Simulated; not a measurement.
# Ba3In2Br2O5N, PBE: a self-consistent calculation at fixed positions

Program: an electronic-structure code (development build), plane waves with its own PAW datasets. The cell is a crystal's, with a point defect. It was generated, and needn't be a real material.

## Input

Lengths are in Å, energies in eV and positions fractional. Keys for the starting density, mixing and convergence are left out.

```yaml
crystal:
  lattice:
    - [0.005692, 4.253197, -0.003895]
    - [4.251736, 0.005692, -0.001018]
    - [2.131807, 2.141279, -12.954858]
  atoms:
    - { symbol: Ba, position: [0.499306, 0.513253, 0.991184] }
    - { symbol: Ba, position: [0.283213, 0.333899, 0.30628] }
    - { symbol: Ba, position: [0.698088, 0.680912, 0.69978] }
    - { symbol: In, position: [0.102207, 0.09389, 0.858099] }
    - { symbol: In, position: [0.915352, 0.883886, 0.155401] }
    - { symbol: Br, position: [0.238977, 0.137749, 0.595278] }
    - { symbol: Br, position: [0.805048, 0.829069, 0.398459] }
    - { symbol: O, position: [0.645057, 0.087173, 0.821015] }
    - { symbol: O, position: [0.145333, 0.620102, 0.801408] }
    - { symbol: O, position: [0.353409, 0.905391, 0.19445] }
    - { symbol: O, position: [0.931932, 0.392427, 0.165544] }
    - { symbol: O, position: [0.985687, 0.085905, 0.010939] }
    - { symbol: "N", position: [0.809987, 0.270715, 0.476704] }
kpoints:
  mp_grid: { grid: [4, 4, 2], shift: [0.0, 0.0, 0.0] }
magnetization:
  spin_polarized: false
scf:
  occupations: { method: fermi_dirac }
  lower_state_search: "off"
hamiltonian:
  pseudopotentials: { kind: paw }
  xc: pbe
basis:
  ecutwfc: 420
```

## Result

- Free energy: -37836.2410 eV per cell, -2910.4801 eV per atom (its zero depends on the PAW datasets)
- Energy extrapolated to zero smearing: -37836.1735 eV per cell
- Valence electrons: 105
- k-points at the start of the run: 20
- Spin: not polarised

Electrons near each atom are the smooth valence density's integral over a sphere (radii in Å: Ba 1.40, In 1.40, Br 1.40, O 0.95, N 1.02). The spheres may overlap, only waves up to 11 Å⁻¹ are summed, and the values aren't ionic charges.

| Atom | Electrons |
|---|---|
| Ba 1 | 7.36 |
| Ba 2 | 7.50 |
| Ba 3 | 7.50 |
| In 4 | 11.71 |
| In 5 | 11.91 |
| Br 6 | 6.11 |
| Br 7 | 6.10 |
| O 8 | 5.65 |
| O 9 | 5.64 |
| O 10 | 5.67 |
| O 11 | 5.66 |
| O 12 | 5.74 |
| N 13 | 4.36 |

Long-wave Fourier components of the smooth valence density, as its integral over the cell times exp(-iG·r), in electrons:

| h k l | d, Å | Re | Im |
|---|---|---|---|
| 0 0 1 | 12.952 | 17.6 | -1.03 |
| 0 0 2 | 6.476 | -12.6 | 1.63 |
| 0 0 3 | 4.317 | -18.3 | -1.63 |
| 1 0 1 | 4.198 | 9.98 | -7.43 |
| 0 1 1 | 4.196 | 8.55 | 1.52 |
| 1 0 0 | 4.196 | 17.4 | 0.75 |
| 0 1 0 | 4.195 | 14.2 | -4.14 |
| 1 0 2 | 3.818 | 4.87 | 3.32 |
| 0 1 2 | 3.815 | 8.32 | -8.76 |
| 0 1 -1 | 3.814 | 3.83 | 0.61 |
| 1 0 -1 | 3.813 | 5.98 | 0.62 |
| 1 0 3 | 3.290 | -0.06 | -5.35 |
| 0 1 3 | 3.287 | -4.16 | 4.84 |
| 0 1 -2 | 3.286 | -9.18 | -9.48 |

This state isn't known to be the ground state.
